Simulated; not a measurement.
# TeLa, PBE: a self-consistent calculation at fixed positions

Program: an electronic-structure code (development build), plane waves with its own PAW datasets. The cell is a known structure type with other elements put in, then strained and with its atoms displaced. It was generated, and needn't be a real material.

## Input

Lengths are in Å, energies in eV and positions fractional. Keys for the starting density, mixing and convergence are left out.

```yaml
crystal:
  lattice:
    - [-0.021143, 3.080197, 2.98309]
    - [3.057588, -0.037739, 2.999686]
    - [3.049111, 3.088316, -0.029263]
  atoms:
    - { symbol: Te, position: [0.468934, 0.490396, 0.508115] }
    - { symbol: La, position: [0.984206, 0.988011, 0.018039] }
kpoints:
  mp_grid: { grid: [5, 5, 5], shift: [0.5, 0.5, 0.5] }
magnetization:
  spin_polarized: false
scf:
  occupations: { method: fermi_dirac, width: 0.0516 }
  lower_state_search: "off"
hamiltonian:
  pseudopotentials: { kind: paw }
  xc: pbe
basis:
  ecutwfc: 420
```

## Result

- Free energy: -13232.7566 eV per cell, -6616.3783 eV per atom (its zero depends on the PAW datasets)
- Energy extrapolated to zero smearing: -13232.7512 eV per cell
- Valence electrons: 27
- k-points at the start of the run: 63
- Spin: not polarised

Electrons near each atom are the smooth valence density's integral over a sphere (radii in Å: Te 1.40, La 1.40). The spheres may overlap, only waves up to 11 Å⁻¹ are summed, and the values aren't ionic charges.

| Atom | Electrons |
|---|---|
| Te 1 | 14.41 |
| La 2 | 8.36 |

Long-wave Fourier components of the smooth valence density, as its integral over the cell times exp(-iG·r), in electrons:

| h k l | d, Å | Re | Im |
|---|---|---|---|
| 0 1 0 | 3.554 | -5.60 | -0.26 |
| 0 0 1 | 3.541 | -5.62 | -0.04 |
| 1 0 0 | 3.528 | -5.42 | -1.58 |
| 1 1 1 | 3.496 | -5.36 | -1.86 |
| 1 0 1 | 3.103 | 13.8 | 1.33 |
| 0 1 1 | 3.064 | 13.7 | -0.07 |
| 1 1 0 | 3.006 | 13.0 | 3.07 |
| 1 -1 0 | 2.191 | 8.61 | 0.95 |
| 0 1 -1 | 2.175 | 8.48 | 1.09 |
| 1 1 2 | 2.170 | 8.46 | 0.93 |
| 1 0 -1 | 2.150 | 8.15 | 1.99 |
| 2 1 1 | 2.143 | 7.81 | 2.84 |
| 1 2 1 | 2.141 | 8.09 | 1.96 |
| 1 -1 1 | 1.875 | -4.31 | -0.54 |

This state isn't known to be the ground state.
